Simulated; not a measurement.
# Nb5Pd4As4, a composed functional: a self-consistent calculation at fixed positions

Program: an electronic-structure code (development build), plane waves with its own PAW datasets. The cell is a known structure type with other elements put in, then strained and with its atoms displaced. It was generated, and needn't be a real material.

## Input

Lengths are in Å, energies in eV and positions fractional. Keys for the starting density, mixing and convergence are left out.

```yaml
crystal:
  lattice:
    - [-0.000334, -0.010051, 3.612108]
    - [5.069778, -5.155226, 1.81982]
    - [5.129334, 5.214447, -1.820768]
  atoms:
    - { symbol: Nb, position: [0.958455, 0.009416, 0.981624] }
    - { symbol: Nb, position: [0.387188, 0.933409, 0.671801] }
    - { symbol: Nb, position: [0.334025, 0.28052, 0.964216] }
    - { symbol: Nb, position: [0.642669, 0.046321, 0.297951] }
    - { symbol: Nb, position: [0.613946, 0.688672, 0.0655] }
    - { symbol: Pd, position: [0.12956, 0.299282, 0.512497] }
    - { symbol: Pd, position: [0.401476, 0.470273, 0.284752] }
    - { symbol: Pd, position: [0.875294, 0.686731, 0.463387] }
    - { symbol: Pd, position: [0.608343, 0.5086, 0.665896] }
    - { symbol: As, position: [0.268708, 0.807819, 0.273881] }
    - { symbol: As, position: [0.037873, 0.722637, 0.816447] }
    - { symbol: As, position: [0.758946, 0.172626, 0.676596] }
    - { symbol: As, position: [0.899385, 0.304831, 0.201112] }
kpoints:
  mp_grid: { grid: [5, 3, 3], shift: [0.0, 0.0, 0.0] }
magnetization:
  spin_polarized: false
scf:
  occupations: { method: tetrahedron }
  lower_state_search: "off"
hamiltonian:
  pseudopotentials: { kind: paw }
  xc: { exchange: { rpw86: 0.2, rpbe: 0.8 }, correlation: pbesol }
basis:
  ecutwfc: 420
```

## Result

- Free energy: -70346.4617 eV per cell, -5411.2663 eV per atom (its zero depends on the PAW datasets)
- Valence electrons: 197
- k-points at the start of the run: 23
- Spin: not polarised

Electrons near each atom are the smooth valence density's integral over a sphere (radii in Å: Nb 1.40, Pd 1.40, As 1.40). The spheres may overlap, only waves up to 11 Å⁻¹ are summed, and the values aren't ionic charges.

| Atom | Electrons |
|---|---|
| Nb 1 | 11.95 |
| Nb 2 | 11.62 |
| Nb 3 | 11.64 |
| Nb 4 | 11.63 |
| Nb 5 | 11.75 |
| Pd 6 | 17.95 |
| Pd 7 | 18.11 |
| Pd 8 | 17.78 |
| Pd 9 | 17.65 |
| As 10 | 15.19 |
| As 11 | 14.82 |
| As 12 | 14.96 |
| As 13 | 15.39 |

Long-wave Fourier components of the smooth valence density, as its integral over the cell times exp(-iG·r), in electrons:

| h k l | d, Å | Re | Im |
|---|---|---|---|
| 0 0 1 | 7.310 | -18.8 | -7.73 |
| 0 1 0 | 7.226 | -13.5 | -1.32 |
| 0 1 -1 | 5.179 | 14.0 | -3.68 |
| 0 1 1 | 5.099 | 12.9 | 9.48 |
| 0 0 2 | 3.655 | -18.0 | -8.77 |
| 0 2 0 | 3.613 | -21.3 | 1.11 |
| 1 1 -1 | 3.417 | 15.9 | 5.29 |
| 1 0 -1 | 3.405 | 8.77 | -8.74 |
| 1 0 0 | 3.405 | 3.04 | 5.75 |
| 1 1 0 | 3.405 | 11.4 | -0.59 |
| 0 1 -2 | 3.282 | 18.4 | -8.24 |
| 0 2 -1 | 3.259 | -17.5 | -1.52 |
| 0 1 2 | 3.241 | -16.1 | -1.07 |
| 0 2 1 | 3.219 | 14.8 | 2.02 |

This state isn't known to be the ground state.
